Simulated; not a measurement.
# Nd2Cr2O8, PBE: a self-consistent calculation at fixed positions

Program: an electronic-structure code (development build), plane waves with its own PAW datasets. The cell is a known structure type with other elements put in, then strained and with its atoms displaced. It was generated, and needn't be a real material.

## Input

Lengths are in Å, energies in eV and positions fractional. Keys for the starting density, mixing and convergence are left out.

```yaml
crystal:
  lattice:
    - [3.076115, 4.677408, -0.031446]
    - [3.034615, -4.649989, 0.021111]
    - [0.012063, 0.040528, -7.264274]
  atoms:
    - { symbol: Nd, position: [0.992082, 0.985504, 0.001118] }
    - { symbol: Nd, position: [0.003432, 0.000113, 0.497953] }
    - { symbol: Cr, position: [0.367271, 0.642123, 0.747309] }
    - { symbol: Cr, position: [0.635984, 0.365998, 0.246802] }
    - { symbol: O, position: [0.253961, 0.751494, 0.962856] }
    - { symbol: O, position: [0.752787, 0.245211, 0.458089] }
    - { symbol: O, position: [0.766077, 0.25018, 0.042578] }
    - { symbol: O, position: [0.242036, 0.748762, 0.539163] }
    - { symbol: O, position: [0.722184, 0.771649, 0.758421] }
    - { symbol: O, position: [0.28044, 0.234811, 0.249122] }
    - { symbol: O, position: [0.776139, 0.719658, 0.246937] }
    - { symbol: O, position: [0.231794, 0.282919, 0.751755] }
kpoints:
  mp_grid: { grid: [4, 4, 3], shift: [0.0, 0.0, 0.0] }
magnetization:
  spin_polarized: false
scf:
  occupations: { method: fermi_dirac }
  lower_state_search: "off"
hamiltonian:
  pseudopotentials: { kind: paw }
  xc: pbe
basis:
  ecutwfc: 420
```

## Result

- Free energy: -25961.4795 eV per cell, -2163.4566 eV per atom (its zero depends on the PAW datasets)
- Energy extrapolated to zero smearing: -25960.8068 eV per cell
- Valence electrons: 104
- k-points at the start of the run: 26
- Spin: not polarised

Electrons near each atom are the smooth valence density's integral over a sphere (radii in Å: Nd 1.40, Cr 1.40, O 0.95). The spheres may overlap, only waves up to 11 Å⁻¹ are summed, and the values aren't ionic charges.

| Atom | Electrons |
|---|---|
| Nd 1 | 11.52 |
| Nd 2 | 11.48 |
| Cr 3 | 14.33 |
| Cr 4 | 14.35 |
| O 5 | 5.53 |
| O 6 | 5.52 |
| O 7 | 5.54 |
| O 8 | 5.54 |
| O 9 | 5.65 |
| O 10 | 5.63 |
| O 11 | 5.67 |
| O 12 | 5.62 |

Long-wave Fourier components of the smooth valence density, as its integral over the cell times exp(-iG·r), in electrons:

| h k l | d, Å | Re | Im |
|---|---|---|---|
| 0 0 1 | 7.264 | 0.57 | -0.53 |
| 1 0 0 | 5.132 | 5.20 | 0.40 |
| 0 1 0 | 5.090 | 4.48 | 1.26 |
| 1 -1 0 | 4.663 | 14.8 | -0.03 |
| 1 0 1 | 4.209 | 21.5 | 0.52 |
| 0 1 -1 | 4.175 | 21.7 | 0.51 |
| 1 0 -1 | 4.174 | -21.5 | 1.82 |
| 0 1 1 | 4.162 | -21.9 | 1.16 |
| 1 -1 1 | 3.944 | -26.6 | -0.17 |
| 1 -1 -1 | 3.904 | 27.4 | 0.28 |
| 0 0 2 | 3.632 | -6.98 | -0.40 |
| 1 1 0 | 3.055 | 31.7 | 0.41 |
| 1 0 2 | 2.977 | 25.8 | -0.08 |
| 0 1 -2 | 2.961 | 25.7 | -0.17 |

This state isn't known to be the ground state.
